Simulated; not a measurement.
# Te4Au2Cl2, PBE: a self-consistent calculation at fixed positions

Program: an electronic-structure code (development build), plane waves with its own PAW datasets. The cell is strained, with displaced atoms. It was generated, and needn't be a real material.

## Input

Lengths are in Å, energies in eV and positions fractional. Keys for the starting density, mixing and convergence are left out.

```yaml
crystal:
  lattice:
    - [3.994957, 0.076969, 0.017487]
    - [1.883872, -5.952168, 0.021941]
    - [-0.038161, 0.019513, -8.997307]
  atoms:
    - { symbol: Te, position: [0.609176, 0.777247, 0.944031] }
    - { symbol: Te, position: [0.404826, 0.212252, 0.447176] }
    - { symbol: Te, position: [0.386335, 0.218497, 0.056627] }
    - { symbol: Te, position: [0.611875, 0.776425, 0.549334] }
    - { symbol: Au, position: [0.079122, 0.833286, 0.745055] }
    - { symbol: Au, position: [0.920697, 0.170832, 0.253089] }
    - { symbol: Cl, position: [0.833601, 0.323153, 0.748413] }
    - { symbol: Cl, position: [0.164939, 0.679829, 0.253891] }
kpoints:
  mp_grid: { grid: [5, 3, 2], shift: [0.5, 0.0, 0.0] }
magnetization:
  spin_polarized: false
scf:
  occupations: { method: fermi_dirac }
  lower_state_search: "off"
hamiltonian:
  pseudopotentials: { kind: paw }
  xc: pbe
basis:
  ecutwfc: 420
```

## Result

- Free energy: -56379.5171 eV per cell, -7047.4396 eV per atom (its zero depends on the PAW datasets)
- Energy extrapolated to zero smearing: -56379.5126 eV per cell
- Valence electrons: 116
- k-points at the start of the run: 16
- Spin: not polarised

Electrons near each atom are the smooth valence density's integral over a sphere (radii in Å: Te 1.40, Au 1.40, Cl 1.28). The spheres may overlap, only waves up to 11 Å⁻¹ are summed, and the values aren't ionic charges.

| Atom | Electrons |
|---|---|
| Te 1 | 14.01 |
| Te 2 | 14.06 |
| Te 3 | 14.03 |
| Te 4 | 14.03 |
| Au 5 | 17.90 |
| Au 6 | 17.93 |
| Cl 7 | 6.14 |
| Cl 8 | 6.14 |

Long-wave Fourier components of the smooth valence density, as its integral over the cell times exp(-iG·r), in electrons:

| h k l | d, Å | Re | Im |
|---|---|---|---|
| 0 0 1 | 8.997 | -1.44 | -0.37 |
| 0 1 0 | 5.987 | 21.4 | 0.10 |
| 0 1 -1 | 4.995 | 33.2 | -0.21 |
| 0 1 1 | 4.974 | -34.6 | -0.61 |
| 0 0 2 | 4.498 | -2.73 | 0.15 |
| 1 0 0 | 3.832 | -5.63 | 0.71 |
| 1 1 0 | 3.745 | -5.26 | -0.48 |
| 0 1 -2 | 3.604 | -2.58 | 0.53 |
| 0 1 2 | 3.588 | -3.02 | 0.74 |
| 1 0 -1 | 3.534 | 3.52 | -1.27 |
| 1 0 1 | 3.517 | -3.28 | -0.63 |
| 1 1 -1 | 3.469 | -2.73 | -1.14 |
| 1 1 1 | 3.446 | 0.95 | -0.37 |
| 0 0 3 | 2.999 | 0.59 | -0.38 |

This state isn't known to be the ground state.
